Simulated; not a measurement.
# F6Be3, HSE06: a self-consistent calculation at fixed positions

Program: an electronic-structure code (development build), plane waves with its own PAW datasets. The cell is strained, with displaced atoms. It was generated, and needn't be a real material.

## Input

Lengths are in Å, energies in eV and positions fractional. Keys for the starting density, mixing and convergence are left out.

```yaml
crystal:
  lattice:
    - [2.365763, 4.148172, 0.019945]
    - [-2.334665, 4.130217, -0.023161]
    - [0.047185, -0.002032, 5.265954]
  atoms:
    - { symbol: F, position: [0.419703, 0.847083, 0.215314] }
    - { symbol: F, position: [0.739229, 0.421744, 0.547369] }
    - { symbol: F, position: [0.856471, 0.728327, 0.884535] }
    - { symbol: F, position: [0.272128, 0.150548, 0.78572] }
    - { symbol: F, position: [0.14237, 0.58409, 0.452999] }
    - { symbol: F, position: [0.588477, 0.267678, 0.123795] }
    - { symbol: Be, position: [0.464552, 0.533307, 0.337541] }
    - { symbol: Be, position: [0.990109, 0.473124, 0.665208] }
    - { symbol: Be, position: [0.529918, 0.99961, 0.004088] }
kpoints:
  mp_grid: { grid: [3, 3, 2], shift: [0, 0, 0] }
magnetization:
  spin_polarized: false
scf:
  occupations: { method: methfessel_paxton, width: 0.1581 }
hamiltonian:
  pseudopotentials: { kind: paw }
  xc: hse06
basis:
  ecutwfc: 420
```

## Result

The hybrid ran on the mesh above. Its free energy and density were then corrected to a 5×5×4 mesh, by adding the change that a PBE run showed between the two meshes.

- Free energy: -5140.7571 eV per cell, -571.1952 eV per atom (its zero depends on the PAW datasets)
- Valence electrons: 48
- k-points at the start of the run: 10
- Spin: not polarised

Electrons near each atom are the smooth valence density's integral over a sphere (radii in Å: F 0.96, Be 1.31). The spheres may overlap, only waves up to 11 Å⁻¹ are summed, and the values aren't ionic charges.

| Atom | Electrons |
|---|---|
| F 1 | 6.86 |
| F 2 | 6.87 |
| F 3 | 6.86 |
| F 4 | 6.85 |
| F 5 | 6.86 |
| F 6 | 6.86 |
| Be 7 | 5.57 |
| Be 8 | 6.00 |
| Be 9 | 5.49 |

Long-wave Fourier components of the smooth valence density, as its integral over the cell times exp(-iG·r), in electrons:

| h k l | d, Å | Re | Im |
|---|---|---|---|
| 0 0 1 | 5.265 | -0.11 | -0.25 |
| 1 1 0 | 4.139 | -6.06 | -0.19 |
| 1 0 0 | 4.100 | -4.98 | 0.37 |
| 0 1 0 | 4.074 | -5.92 | 0.27 |
| 1 0 1 | 3.260 | -6.79 | 12.3 |
| 1 1 -1 | 3.255 | -6.50 | 12.8 |
| 1 1 1 | 3.253 | -3.58 | -6.93 |
| 0 1 -1 | 3.248 | 7.87 | 0.06 |
| 1 0 -1 | 3.211 | -4.49 | -6.98 |
| 0 1 1 | 3.197 | 14.0 | -0.08 |
| 0 0 2 | 2.633 | -0.08 | -0.01 |
| 2 1 0 | 2.388 | -5.42 | 11.6 |
| 1 2 0 | 2.372 | -5.12 | -10.6 |
| 1 -1 0 | 2.350 | -6.05 | -11.3 |

This state isn't known to be the ground state.
